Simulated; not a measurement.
# C3H5, B3LYP: a self-consistent calculation at fixed positions

Program: an electronic-structure code (development build), plane waves with its own PAW datasets. The system is an isolated atom, molecule or cluster in a periodic box.

## Input

Lengths are in Å, energies in eV and positions fractional. Keys for the starting density, mixing and convergence are left out.

```yaml
crystal:
  lattice:
    - [12.792887, 0.0, 0.0]
    - [0.0, 11.620438, 0.0]
    - [0.0, 0.0, 13.305749]
  atoms:
    - { symbol: C, position: [0.456282861, 0.506650877, 0.575001856] }
    - { symbol: C, position: [0.52300883, 0.573855493, 0.498034717], spin: 1.0 }
    - { symbol: C, position: [0.565340925, 0.513284404, 0.418294743] }
    - { symbol: H, position: [0.497998706, 0.444884215, 0.605046206] }
    - { symbol: H, position: [0.439133382, 0.571714514, 0.634912437] }
    - { symbol: H, position: [0.384022657, 0.488691756, 0.540766574] }
    - { symbol: H, position: [0.615977343, 0.55882947, 0.365087563] }
    - { symbol: H, position: [0.553963558, 0.426144507, 0.419479622] }
kpoints:
  mp_grid: { grid: [1, 1, 1], shift: [0, 0, 0] }
magnetization:
  spin_polarized: true
scf:
  occupations: { method: fermi_dirac }
hamiltonian:
  pseudopotentials: { kind: paw }
  xc: b3lyp
basis:
  ecutwfc: 420
```

## Result

- Free energy: -834.1552 eV per cell, -104.2694 eV per atom (its zero depends on the PAW datasets)
- Valence electrons: 17
- k-points at the start of the run: 1
- Spin: collinear
- Total spin moment of the cell: about 1.0 μB

Electrons near each atom are the smooth valence density's integral over a sphere (radii in Å: C 1.06, H 0.66). The spheres may overlap, only waves up to 11 Å⁻¹ are summed, and the values aren't ionic charges. The spin moments are the program's own, from other spheres that don't overlap.

| Atom | Electrons | Spin moment, μB |
|---|---|---|
| C 1 | 4.73 | 0.01 |
| C 2 | 4.04 | 0.33 |
| C 3 | 4.54 | -0.01 |
| H 4 | 1.03 | 0.01 |
| H 5 | 0.84 | 0.01 |
| H 6 | 0.92 | 0.00 |
| H 7 | 0.86 | 0.01 |
| H 8 | 0.95 | 0.02 |

Long-wave Fourier components of the smooth valence density, as its integral over the cell times exp(-iG·r), in electrons:

| h k l | d, Å | Re | Im |
|---|---|---|---|
| 0 0 1 | 13.306 | -14.6 | 0.15 |
| 1 0 0 | 12.793 | -15.4 | 1.03 |
| 0 1 0 | 11.620 | -15.7 | 2.22 |
| 1 0 1 | 9.222 | 15.5 | -1.14 |
| 1 0 -1 | 9.222 | 11.0 | -0.51 |
| 0 1 1 | 8.752 | 13.5 | -2.11 |
| 0 1 -1 | 8.752 | 13.4 | -1.82 |
| 1 1 0 | 8.602 | 13.8 | -2.91 |
| 1 -1 0 | 8.602 | 14.5 | 1.13 |
| 1 1 1 | 7.224 | -14.0 | 3.08 |
| 1 1 -1 | 7.224 | -9.78 | 1.95 |
| 1 -1 1 | 7.224 | -14.5 | -1.06 |
| 1 -1 -1 | 7.224 | -10.4 | -1.17 |
| 0 0 2 | 6.653 | 8.83 | -0.27 |

This state isn't known to be the ground state.
